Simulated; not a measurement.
# Ta8Al2C6, a composed functional: a self-consistent calculation at fixed positions

Program: an electronic-structure code (development build), plane waves with its own PAW datasets. The cell matches entry 4307746 of the Crystallography Open Database, at 1.005 times its volume per atom.

## Input

Lengths are in Å, energies in eV and positions fractional. Keys for the starting density, mixing and convergence are left out.

```yaml
crystal:
  lattice:
    - [3.11756132, 0.0, 0.0]
    - [-1.55878066, 2.69988644, 0.0]
    - [0.0, 0.0, 24.1517595]
  atoms:
    - { symbol: Ta, position: [0.3333, 0.6667, 0.0548] }
    - { symbol: Ta, position: [0.6666, 0.3333, 0.5548] }
    - { symbol: Ta, position: [0.3333, 0.6667, 0.4452] }
    - { symbol: Ta, position: [0.6667, 0.3334, 0.9452] }
    - { symbol: Ta, position: [0.0, 0.0, 0.15801] }
    - { symbol: Ta, position: [0.0, 0.0, 0.65801] }
    - { symbol: Ta, position: [0.0, 0.0, 0.34199] }
    - { symbol: Ta, position: [0.0, 0.0, 0.84199] }
    - { symbol: Al, position: [0.3333, 0.6667, 0.25] }
    - { symbol: Al, position: [0.6666, 0.3333, 0.75] }
    - { symbol: C, position: [0.6667, 0.3333, 0.1079] }
    - { symbol: C, position: [0.3334, 0.6667, 0.6079] }
    - { symbol: C, position: [0.6667, 0.3333, 0.3921] }
    - { symbol: C, position: [0.3333, 0.6666, 0.8921] }
    - { symbol: C, position: [0.0, 0.0, 0.0] }
    - { symbol: C, position: [0.0, 0.0, 0.5] }
kpoints:
  mp_grid: { grid: [7, 7, 1], shift: [0.0, 0.0, 0.5] }
magnetization:
  spin_polarized: false
scf:
  occupations: { method: cold, width: 0.0276 }
  lower_state_search: "off"
hamiltonian:
  pseudopotentials: { kind: paw }
  xc: { exchange: r2scan, correlation: pbesol }
basis:
  ecutwfc: 500
```

## Result

- Free energy: -82263.5165 eV per cell, -5141.4698 eV per atom (its zero depends on the PAW datasets)
- Energy extrapolated to zero smearing: -82263.5150 eV per cell
- Valence electrons: 134
- k-points at the start of the run: 25
- Spin: not polarised

Electrons near each atom are the smooth valence density's integral over a sphere (radii in Å: Ta 1.40, Al 1.40, C 1.06). The spheres may overlap, only waves up to 11 Å⁻¹ are summed, and the values aren't ionic charges.

| Atom | Electrons |
|---|---|
| Ta 1 | 11.61 |
| Ta 2 | 11.61 |
| Ta 3 | 11.61 |
| Ta 4 | 11.61 |
| Ta 5 | 11.48 |
| Ta 6 | 11.48 |
| Ta 7 | 11.48 |
| Ta 8 | 11.48 |
| Al 9 | 2.19 |
| Al 10 | 2.19 |
| C 11 | 4.21 |
| C 12 | 4.21 |
| C 13 | 4.21 |
| C 14 | 4.21 |
| C 15 | 4.14 |
| C 16 | 4.14 |

Long-wave Fourier components of the smooth valence density, as its integral over the cell times exp(-iG·r), in electrons:

| h k l | d, Å | Re | Im |
|---|---|---|---|
| 0 0 2 | 12.076 | 23.8 | 0.00 |
| 0 0 4 | 6.038 | -22.6 | 0.00 |
| 0 0 6 | 4.025 | 12.9 | 0.00 |
| 0 0 8 | 3.019 | -14.6 | 0.00 |
| 1 0 0 | 2.700 | 11.2 | 0.00 |
| 1 -1 0 | 2.700 | 11.2 | 0.00 |
| 0 1 0 | 2.700 | 11.2 | 0.00 |
| 1 0 1 | 2.683 | -2.54 | 0.00 |
| 1 0 -1 | 2.683 | 2.55 | 0.00 |
| 1 -1 1 | 2.683 | 2.54 | 0.00 |
| 1 -1 -1 | 2.683 | -2.54 | 0.00 |
| 0 1 1 | 2.683 | 2.54 | 0.00 |
| 0 1 -1 | 2.683 | -2.55 | 0.00 |
| 1 0 2 | 2.635 | -13.9 | 0.00 |

This state isn't known to be the ground state.
